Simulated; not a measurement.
# Cu10Dy2, PBE +U: a self-consistent calculation at fixed positions

Program: an electronic-structure code (development build), plane waves with its own PAW datasets. The cell matches entry 1524135 of the Crystallography Open Database, at 0.996 times its volume per atom.

## Input

Lengths are in Å, energies in eV and positions fractional. Keys for the starting density, mixing and convergence are left out.

```yaml
crystal:
  lattice:
    - [0.0, 3.50858841, 3.50858841]
    - [3.50858841, 0.0, 3.50858841]
    - [7.01717683, 7.01717683, 0.0]
  atoms:
    - { symbol: Cu, position: [0.625, 0.625, 0.3125] }
    - { symbol: Cu, position: [0.625, 0.625, 0.8125] }
    - { symbol: Cu, position: [0.125, 0.625, 0.3125] }
    - { symbol: Cu, position: [0.125, 0.625, 0.8125] }
    - { symbol: Cu, position: [0.625, 0.625, 0.0625] }
    - { symbol: Cu, position: [0.625, 0.625, 0.5625] }
    - { symbol: Cu, position: [0.625, 0.125, 0.3125] }
    - { symbol: Cu, position: [0.625, 0.125, 0.8125] }
    - { symbol: Dy, position: [0.0, 0.0, 0.0] }
    - { symbol: Dy, position: [0.0, 0.0, 0.5] }
    - { symbol: Cu, position: [0.25, 0.25, 0.125] }
    - { symbol: Cu, position: [0.25, 0.25, 0.625] }
kpoints:
  mp_grid: { grid: [5, 5, 3], shift: [0.0, 0.0, 0.5] }
magnetization:
  spin_polarized: true
scf:
  occupations: { method: gaussian, width: 0.03 }
hamiltonian:
  pseudopotentials: { kind: paw }
  xc: pbe
  hubbard:
    projectors: all-electron-ortho-atomic
    sites:
      - { species: Cu, l: d, u_eff: 1.75 }
      - { species: Dy, l: f, u_eff: 5.32 }
basis:
  ecutwfc: 420
```

## Result

- Free energy: -87461.1186 eV per cell, -7288.4265 eV per atom (its zero depends on the PAW datasets)
- Energy extrapolated to zero smearing: -87461.1167 eV per cell
- Valence electrons: 230
- k-points at the start of the run: 38 (the crystal's symmetry wasn't imposed)
- Spin: collinear

Electrons near each atom are the smooth valence density's integral over a sphere (radii in Å: Cu 1.40, Dy 1.40). The spheres may overlap, only waves up to 11 Å⁻¹ are summed, and the values aren't ionic charges. The spin moments are the program's own, from other spheres that don't overlap.

| Atom | Electrons | Spin moment, μB |
|---|---|---|
| Cu 1 | 18.79 | 0.04 |
| Cu 2 | 18.79 | 0.04 |
| Cu 3 | 18.79 | 0.04 |
| Cu 4 | 18.79 | 0.04 |
| Cu 5 | 18.79 | 0.03 |
| Cu 6 | 18.79 | 0.03 |
| Cu 7 | 18.79 | 0.04 |
| Cu 8 | 18.79 | 0.04 |
| Dy 9 | 17.61 | 5.09 |
| Dy 10 | 17.61 | 5.09 |
| Cu 11 | 18.19 | 0.02 |
| Cu 12 | 18.19 | 0.02 |

Long-wave Fourier components of the smooth valence density, as its integral over the cell times exp(-iG·r), in electrons:

| h k l | d, Å | Re | Im |
|---|---|---|---|
| 0 0 2 | 4.051 | -16.1 | 13.5 |
| 1 1 2 | 4.051 | -16.1 | -13.5 |
| 0 1 0 | 4.051 | -16.1 | 13.5 |
| 1 0 0 | 4.051 | -16.1 | 13.5 |
| 0 1 2 | 3.509 | -3.47 | 0.00 |
| 1 0 2 | 3.509 | -3.47 | 0.00 |
| 1 1 0 | 3.509 | -3.48 | 0.00 |
| 1 1 4 | 2.481 | 47.7 | 0.00 |
| 0 1 -2 | 2.481 | 47.7 | 0.00 |
| 1 0 -2 | 2.481 | 47.7 | 0.00 |
| 1 2 2 | 2.481 | 47.7 | 0.00 |
| 1 -1 0 | 2.481 | 47.7 | 0.00 |
| 2 1 2 | 2.481 | 47.7 | 0.00 |
| 0 2 1 | 2.140 | 0.04 | 0.00 |

This state isn't known to be the ground state. An open f shell has many self-consistent states, and a run often ends in a higher one.
